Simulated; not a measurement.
# Ca8Br4P4, r2SCAN: a self-consistent calculation at fixed positions

Program: an electronic-structure code (development build), plane waves with its own PAW datasets. The cell is a slab in vacuum. It was generated, and needn't be a real material.

## Input

Lengths are in Å, energies in eV and positions fractional. Keys for the starting density, mixing and convergence are left out.

```yaml
crystal:
  lattice:
    - [4.124848, 0.0, 0.0]
    - [-2.108377, -14.849946, 0.0]
    - [0.0, 0.0, 18.731259]
  atoms:
    - { symbol: Ca, position: [0.075835, 0.515281, 0.059988] }
    - { symbol: Ca, position: [0.808535, 0.995453, 0.15909] }
    - { symbol: Ca, position: [0.561134, 0.485608, 0.25823] }
    - { symbol: Ca, position: [0.290918, 0.96148, 0.360717] }
    - { symbol: Ca, position: [0.750173, 0.83135, 0.012546] }
    - { symbol: Ca, position: [0.46457, 0.321122, 0.115416] }
    - { symbol: Ca, position: [0.20473, 0.801893, 0.20947] }
    - { symbol: Ca, position: [0.941521, 0.28174, 0.308732] }
    - { symbol: Br, position: [0.924078, 0.174319, 0.037305] }
    - { symbol: Br, position: [0.645384, 0.654225, 0.135871] }
    - { symbol: Br, position: [0.372508, 0.140072, 0.238542] }
    - { symbol: Br, position: [0.132455, 0.621423, 0.337132] }
    - { symbol: P, position: [0.255021, 0.916634, 0.084408] }
    - { symbol: P, position: [0.011382, 0.399762, 0.187764] }
    - { symbol: P, position: [0.711302, 0.88097, 0.283918] }
    - { symbol: P, position: [0.463897, 0.368614, 0.38558] }
kpoints:
  mp_grid: { grid: [5, 2, 1], shift: [0.5, 0.5, 0.0] }
magnetization:
  spin_polarized: false
scf:
  occupations: { method: fermi_dirac, width: 0.0242 }
  lower_state_search: "off"
hamiltonian:
  pseudopotentials: { kind: paw }
  xc: r2scan
basis:
  ecutwfc: 500
```

## Result

- Free energy: -28798.9696 eV per cell, -1799.9356 eV per atom (its zero depends on the PAW datasets)
- Energy extrapolated to zero smearing: -28798.9603 eV per cell
- Valence electrons: 128
- k-points at the start of the run: 5
- Spin: not polarised

Electrons near each atom are the smooth valence density's integral over a sphere (radii in Å: Ca 1.40, Br 1.40, P 1.39). The spheres may overlap, only waves up to 11 Å⁻¹ are summed, and the values aren't ionic charges.

| Atom | Electrons |
|---|---|
| Ca 1 | 8.28 |
| Ca 2 | 8.41 |
| Ca 3 | 8.41 |
| Ca 4 | 8.38 |
| Ca 5 | 8.39 |
| Ca 6 | 8.39 |
| Ca 7 | 8.43 |
| Ca 8 | 8.41 |
| Br 9 | 6.04 |
| Br 10 | 6.09 |
| Br 11 | 6.09 |
| Br 12 | 6.04 |
| P 13 | 4.54 |
| P 14 | 4.62 |
| P 15 | 4.54 |
| P 16 | 4.12 |

Long-wave Fourier components of the smooth valence density, as its integral over the cell times exp(-iG·r), in electrons:

| h k l | d, Å | Re | Im |
|---|---|---|---|
| 0 0 1 | 18.731 | 33.0 | -89.5 |
| 0 1 0 | 14.850 | 0.49 | 0.15 |
| 0 1 1 | 11.637 | -0.57 | 6.01 |
| 0 1 -1 | 11.637 | 3.85 | 3.48 |
| 0 0 2 | 9.366 | -21.7 | -18.8 |
| 0 1 2 | 7.922 | 4.10 | 4.07 |
| 0 1 -2 | 7.922 | -0.22 | 2.41 |
| 0 2 0 | 7.425 | 5.32 | 21.3 |
| 0 2 1 | 6.902 | 11.9 | -2.31 |
| 0 2 -1 | 6.902 | -16.5 | 9.02 |
| 0 0 3 | 6.244 | 14.1 | -7.98 |
| 0 2 2 | 5.818 | -1.96 | -2.58 |
| 0 2 -2 | 5.818 | -3.24 | -2.13 |
| 0 1 3 | 5.756 | -1.36 | 0.97 |

This state isn't known to be the ground state.
